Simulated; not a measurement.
# Br7PdGa2, r2SCAN: a self-consistent calculation at fixed positions

Program: an electronic-structure code (development build), plane waves with its own PAW datasets. The cell is a crystal's, with a point defect. It was generated, and needn't be a real material.

## Input

Lengths are in Å, energies in eV and positions fractional. Keys for the starting density, mixing and convergence are left out.

```yaml
crystal:
  lattice:
    - [6.212114, 3.959245, 0.000371]
    - [6.213769, -3.961841, 0.000293]
    - [0.551109, -0.000185, -7.055083]
  atoms:
    - { symbol: Br, position: [0.312919, 0.892507, 0.855841] }
    - { symbol: Br, position: [0.682385, 0.0894, 0.135792] }
    - { symbol: Br, position: [0.931385, 0.300202, 0.8763] }
    - { symbol: Br, position: [0.3805, 0.40065, 0.725858] }
    - { symbol: Br, position: [0.588599, 0.66514, 0.276822] }
    - { symbol: Pd, position: [0.004444, 0.007564, 0.994269] }
    - { symbol: Br, position: [0.18415, 0.173065, 0.36682] }
    - { symbol: Br, position: [0.826485, 0.825956, 0.668975] }
    - { symbol: Ga, position: [0.195077, 0.227737, 0.683778] }
    - { symbol: Ga, position: [0.816391, 0.783779, 0.332397] }
kpoints:
  mp_grid: { grid: [3, 3, 3], shift: [0.0, 0.0, 0.0] }
magnetization:
  spin_polarized: false
scf:
  occupations: { method: fermi_dirac, width: 0.0551 }
  lower_state_search: "off"
hamiltonian:
  pseudopotentials: { kind: paw }
  xc: r2scan
total_charge: 1
basis:
  ecutwfc: 500
```

## Result

- Free energy: -34122.7089 eV per cell, -3412.2709 eV per atom (its zero depends on the PAW datasets)
- Energy extrapolated to zero smearing: -34122.7087 eV per cell
- Valence electrons: 92
- k-points at the start of the run: 14
- Spin: not polarised

Electrons near each atom are the smooth valence density's integral over a sphere (radii in Å: Br 1.40, Pd 1.40, Ga 1.40). The spheres may overlap, only waves up to 11 Å⁻¹ are summed, and the values aren't ionic charges.

| Atom | Electrons |
|---|---|
| Br 1 | 6.23 |
| Br 2 | 6.11 |
| Br 3 | 6.51 |
| Br 4 | 6.08 |
| Br 5 | 6.04 |
| Pd 6 | 17.69 |
| Br 7 | 6.07 |
| Br 8 | 5.97 |
| Ga 9 | 12.36 |
| Ga 10 | 11.87 |

Long-wave Fourier components of the smooth valence density, as its integral over the cell times exp(-iG·r), in electrons:

| h k l | d, Å | Re | Im |
|---|---|---|---|
| 0 0 1 | 7.055 | 8.50 | 6.40 |
| 0 1 0 | 6.675 | 25.7 | -4.50 |
| 1 0 0 | 6.672 | 21.1 | 0.40 |
| 1 1 0 | 6.194 | -6.44 | -5.24 |
| 0 1 1 | 4.954 | 33.5 | -6.78 |
| 1 0 1 | 4.952 | 33.2 | 5.88 |
| 1 1 1 | 4.845 | 32.5 | -3.44 |
| 0 1 -1 | 4.750 | -2.19 | -1.75 |
| 1 0 -1 | 4.749 | -11.5 | -3.04 |
| 1 1 -1 | 4.485 | 22.5 | -5.77 |
| 1 -1 0 | 3.961 | 40.1 | 6.02 |
| 1 2 0 | 3.662 | -0.47 | -0.35 |
| 2 1 0 | 3.661 | -11.2 | -3.22 |
| 0 0 2 | 3.528 | -8.93 | 6.32 |

This state isn't known to be the ground state.
